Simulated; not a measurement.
# Ge2Ni2Li2, r2SCAN: a self-consistent calculation at fixed positions

Program: an electronic-structure code (development build), plane waves with its own PAW datasets. The cell is a known structure type with other elements put in, then strained and with its atoms displaced. It was generated, and needn't be a real material.

## Input

Lengths are in Å, energies in eV and positions fractional. Keys for the starting density, mixing and convergence are left out.

```yaml
crystal:
  lattice:
    - [3.999341, -0.037753, -0.0227]
    - [-2.032365, 3.347654, 0.042195]
    - [-0.028541, 0.044783, 4.931212]
  atoms:
    - { symbol: Ge, position: [0.27561, 0.675453, 0.74266] }
    - { symbol: Ge, position: [0.662639, 0.302328, 0.283381] }
    - { symbol: Ni, position: [0.256043, 0.637, 0.324178] }
    - { symbol: Ni, position: [0.585251, 0.258266, 0.708844] }
    - { symbol: Li, position: [0.065255, 0.106676, 0.023625] }
    - { symbol: Li, position: [0.007844, 0.001821, 0.500371] }
kpoints:
  mp_grid: { grid: [5, 5, 4], shift: [0.0, 0.5, 0.0] }
magnetization:
  spin_polarized: false
scf:
  occupations: { method: fermi_dirac }
  lower_state_search: "off"
hamiltonian:
  pseudopotentials: { kind: paw }
  xc: r2scan
basis:
  ecutwfc: 500
```

## Result

- Free energy: -20705.2421 eV per cell, -3450.8737 eV per atom (its zero depends on the PAW datasets)
- Energy extrapolated to zero smearing: -20705.2136 eV per cell
- Valence electrons: 70
- k-points at the start of the run: 51
- Spin: not polarised

Electrons near each atom are the smooth valence density's integral over a sphere (radii in Å: Ge 1.40, Ni 1.38, Li 1.40). The spheres may overlap, only waves up to 11 Å⁻¹ are summed, and the values aren't ionic charges.

| Atom | Electrons |
|---|---|
| Ge 1 | 14.01 |
| Ge 2 | 13.86 |
| Ni 3 | 18.63 |
| Ni 4 | 18.58 |
| Li 5 | 3.42 |
| Li 6 | 3.90 |

Long-wave Fourier components of the smooth valence density, as its integral over the cell times exp(-iG·r), in electrons:

| h k l | d, Å | Re | Im |
|---|---|---|---|
| 0 0 1 | 4.930 | -14.5 | 1.07 |
| 1 -1 0 | 3.457 | -28.5 | -4.43 |
| 1 0 0 | 3.399 | -16.1 | -9.45 |
| 0 1 0 | 3.328 | -14.4 | -5.34 |
| 1 -1 -1 | 2.856 | 0.57 | 0.00 |
| 1 -1 1 | 2.805 | 14.4 | 1.50 |
| 1 0 -1 | 2.799 | 5.46 | 9.95 |
| 1 0 1 | 2.798 | 2.57 | -5.21 |
| 0 1 1 | 2.782 | 9.03 | 4.85 |
| 0 1 -1 | 2.735 | -0.22 | -6.34 |
| 0 0 2 | 2.465 | -31.0 | 5.99 |
| 1 -1 -2 | 2.026 | 29.7 | 10.6 |
| 2 -1 0 | 1.999 | 31.5 | 16.6 |
| 0 1 2 | 1.998 | 4.08 | -2.93 |

This state isn't known to be the ground state.
